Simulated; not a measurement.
# LiAu, r2SCAN: a self-consistent calculation at fixed positions

Program: an electronic-structure code (development build), plane waves with its own PAW datasets. The cell is a known structure type with other elements put in, at an estimated volume. It was generated, and needn't be a real material.

## Input

Lengths are in Å, energies in eV and positions fractional. Keys for the starting density, mixing and convergence are left out.

```yaml
crystal:
  lattice:
    - [3.099319, 0.0, 0.0]
    - [0.0, 3.099319, 0.0]
    - [0.0, 0.0, 3.099319]
  atoms:
    - { symbol: Li, position: [0.0, 0.0, 0.0] }
    - { symbol: Au, position: [0.5, 0.5, 0.5] }
kpoints:
  mp_grid: { grid: [6, 6, 6], shift: [0.0, 0.0, 0.0] }
magnetization:
  spin_polarized: false
scf:
  occupations: { method: fermi_dirac }
  lower_state_search: "off"
hamiltonian:
  pseudopotentials: { kind: paw }
  xc: r2scan
basis:
  ecutwfc: 500
```

## Result

- Free energy: -13369.6784 eV per cell, -6684.8392 eV per atom (its zero depends on the PAW datasets)
- Energy extrapolated to zero smearing: -13369.6696 eV per cell
- Valence electrons: 22
- k-points at the start of the run: 20
- Spin: not polarised

Electrons near each atom are the smooth valence density's integral over a sphere (radii in Å: Li 1.40, Au 1.40). The spheres may overlap, only waves up to 11 Å⁻¹ are summed, and the values aren't ionic charges.

| Atom | Electrons |
|---|---|
| Li 1 | 3.02 |
| Au 2 | 17.86 |

Long-wave Fourier components of the smooth valence density, as its integral over the cell times exp(-iG·r), in electrons:

| h k l | d, Å | Re | Im |
|---|---|---|---|
| 0 0 1 | 3.099 | -10.2 | 0.00 |
| 0 1 0 | 3.099 | -10.2 | 0.00 |
| 1 0 0 | 3.099 | -10.2 | 0.00 |
| 0 1 1 | 2.192 | 9.71 | 0.00 |
| 0 1 -1 | 2.192 | 9.71 | 0.00 |
| 1 0 1 | 2.192 | 9.71 | 0.00 |
| 1 0 -1 | 2.192 | 9.71 | 0.00 |
| 1 1 0 | 2.192 | 9.71 | 0.00 |
| 1 -1 0 | 2.192 | 9.71 | 0.00 |
| 1 1 1 | 1.789 | -4.34 | 0.00 |
| 1 1 -1 | 1.789 | -4.34 | 0.00 |
| 1 -1 1 | 1.789 | -4.34 | 0.00 |
| 1 -1 -1 | 1.789 | -4.34 | 0.00 |
| 0 0 2 | 1.550 | 5.39 | 0.00 |

This state isn't known to be the ground state.
